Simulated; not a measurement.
# O4F4Sb4, a composed functional: a self-consistent calculation at fixed positions

Program: an electronic-structure code (development build), plane waves with its own PAW datasets. The cell is a known structure type with other elements put in, at an estimated volume, with no exact symmetry. It was generated, and needn't be a real material.

## Input

Lengths are in Å, energies in eV and positions fractional. Keys for the starting density, mixing and convergence are left out.

```yaml
crystal:
  lattice:
    - [9.06427581, 0.03622246, 0.01833728]
    - [0.0167334, 4.15784463, -0.00780384]
    - [0.01133136, -0.01043921, 5.51573943]
  atoms:
    - { symbol: O, position: [0.09568, 0.747431, 0.091319] }
    - { symbol: O, position: [0.447378, 0.265059, 0.625907] }
    - { symbol: O, position: [0.536445, 0.766589, 0.366972] }
    - { symbol: O, position: [0.964109, 0.263082, 0.93722] }
    - { symbol: F, position: [0.253583, 0.259552, 0.096692] }
    - { symbol: F, position: [0.245081, 0.760826, 0.580436] }
    - { symbol: F, position: [0.768848, 0.236059, 0.470739] }
    - { symbol: F, position: [0.732739, 0.723765, 0.979419] }
    - { symbol: Sb, position: [0.073375, 0.273119, 0.23736] }
    - { symbol: Sb, position: [0.442059, 0.723204, 0.730628] }
    - { symbol: Sb, position: [0.574208, 0.304286, 0.279617] }
    - { symbol: Sb, position: [0.911684, 0.788993, 0.78677] }
kpoints:
  mp_grid: { grid: [2, 4, 3], shift: [0.0, 0.5, 0.5] }
magnetization:
  spin_polarized: false
scf:
  occupations: { method: cold, width: 0.1609 }
  lower_state_search: "off"
hamiltonian:
  pseudopotentials: { kind: paw }
  xc: { exchange: { b88: 0.19, slater: 0.81 }, correlation: lda }
basis:
  ecutwfc: 420
```

## Result

- Free energy: -30945.2378 eV per cell, -2578.7698 eV per atom (its zero depends on the PAW datasets)
- Energy extrapolated to zero smearing: -30945.2378 eV per cell
- Valence electrons: 112
- k-points at the start of the run: 12
- Spin: not polarised

Electrons near each atom are the smooth valence density's integral over a sphere (radii in Å: O 0.95, F 0.96, Sb 1.40). The spheres may overlap, only waves up to 11 Å⁻¹ are summed, and the values aren't ionic charges.

| Atom | Electrons |
|---|---|
| O 1 | 5.56 |
| O 2 | 5.67 |
| O 3 | 5.67 |
| O 4 | 5.69 |
| F 5 | 6.78 |
| F 6 | 6.68 |
| F 7 | 6.66 |
| F 8 | 6.70 |
| Sb 9 | 13.63 |
| Sb 10 | 13.20 |
| Sb 11 | 13.05 |
| Sb 12 | 12.94 |

Long-wave Fourier components of the smooth valence density, as its integral over the cell times exp(-iG·r), in electrons:

| h k l | d, Å | Re | Im |
|---|---|---|---|
| 1 0 0 | 9.064 | -1.65 | -0.36 |
| 0 0 1 | 5.516 | 1.89 | -2.20 |
| 1 0 1 | 4.720 | 18.1 | -1.69 |
| 1 0 -1 | 4.703 | 22.1 | 1.42 |
| 2 0 0 | 4.532 | 17.9 | -2.25 |
| 0 1 0 | 4.158 | -5.19 | 0.17 |
| 1 1 0 | 3.791 | 4.56 | -2.69 |
| 1 -1 0 | 3.768 | 5.53 | 4.16 |
| 2 0 1 | 3.509 | -37.0 | -1.71 |
| 2 0 -1 | 3.495 | 36.3 | -3.48 |
| 0 1 -1 | 3.326 | 31.4 | -1.22 |
| 0 1 1 | 3.314 | -33.9 | 7.65 |
| 1 1 -1 | 3.127 | -14.4 | -4.72 |
| 1 1 1 | 3.122 | -22.3 | 3.10 |

This state isn't known to be the ground state.
